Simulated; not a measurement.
# PdNd, r2SCAN0: a self-consistent calculation at fixed positions

Program: an electronic-structure code (development build), plane waves with its own PAW datasets. The cell is a known structure type with other elements put in, at an estimated volume. It was generated, and needn't be a real material.

## Input

Lengths are in Å, energies in eV and positions fractional. Keys for the starting density, mixing and convergence are left out.

```yaml
crystal:
  lattice:
    - [3.529343, 0.0, 0.0]
    - [0.0, 3.529343, 0.0]
    - [0.0, 0.0, 3.529343]
  atoms:
    - { symbol: Pd, position: [0.0, 0.0, 0.0] }
    - { symbol: Nd, position: [0.5, 0.5, 0.5] }
kpoints:
  mp_grid: { grid: [3, 3, 3], shift: [0, 0, 0] }
magnetization:
  spin_polarized: false
scf:
  occupations: { method: fermi_dirac }
hamiltonian:
  pseudopotentials: { kind: paw }
  xc: r2scan0
basis:
  ecutwfc: 500
```

## Result

The hybrid ran on the mesh above. Its free energy and density were then corrected to a 5×5×5 mesh, by adding the change that an r2SCAN run showed between the two meshes.

- Free energy: -14325.4644 eV per cell, -7162.7322 eV per atom (its zero depends on the PAW datasets)
- Valence electrons: 32
- Spin: not polarised

Electrons near each atom are the smooth valence density's integral over a sphere (radii in Å: Pd 1.40, Nd 1.40). The spheres may overlap, only waves up to 11 Å⁻¹ are summed, and the values aren't ionic charges.

| Atom | Electrons |
|---|---|
| Pd 1 | 17.42 |
| Nd 2 | 11.61 |

Long-wave Fourier components of the smooth valence density, as the integral over the cell of the density times exp(-iG·r), in electrons:

| h k l | d, Å | Re | Im |
|---|---|---|---|
| 0 0 1 | 3.529 | 5.25 | 0.00 |
| 0 1 0 | 3.529 | 5.28 | 0.00 |
| 1 0 0 | 3.529 | 5.34 | 0.00 |
| 0 1 1 | 2.496 | 14.9 | 0.00 |
| 0 1 -1 | 2.496 | 14.9 | 0.00 |
| 1 0 1 | 2.496 | 15.0 | 0.00 |
| 1 0 -1 | 2.496 | 14.9 | 0.00 |
| 1 1 0 | 2.496 | 14.9 | 0.00 |
| 1 -1 0 | 2.496 | 14.9 | 0.00 |
| 1 1 1 | 2.038 | 4.10 | 0.00 |
| 1 1 -1 | 2.038 | 4.10 | 0.00 |
| 1 -1 1 | 2.038 | 4.12 | 0.00 |
| 1 -1 -1 | 2.038 | 4.09 | 0.00 |
| 0 0 2 | 1.765 | 8.22 | 0.00 |

This state isn't known to be the ground state. Spin polarisation was switched off, and a magnetic state may lie much lower.
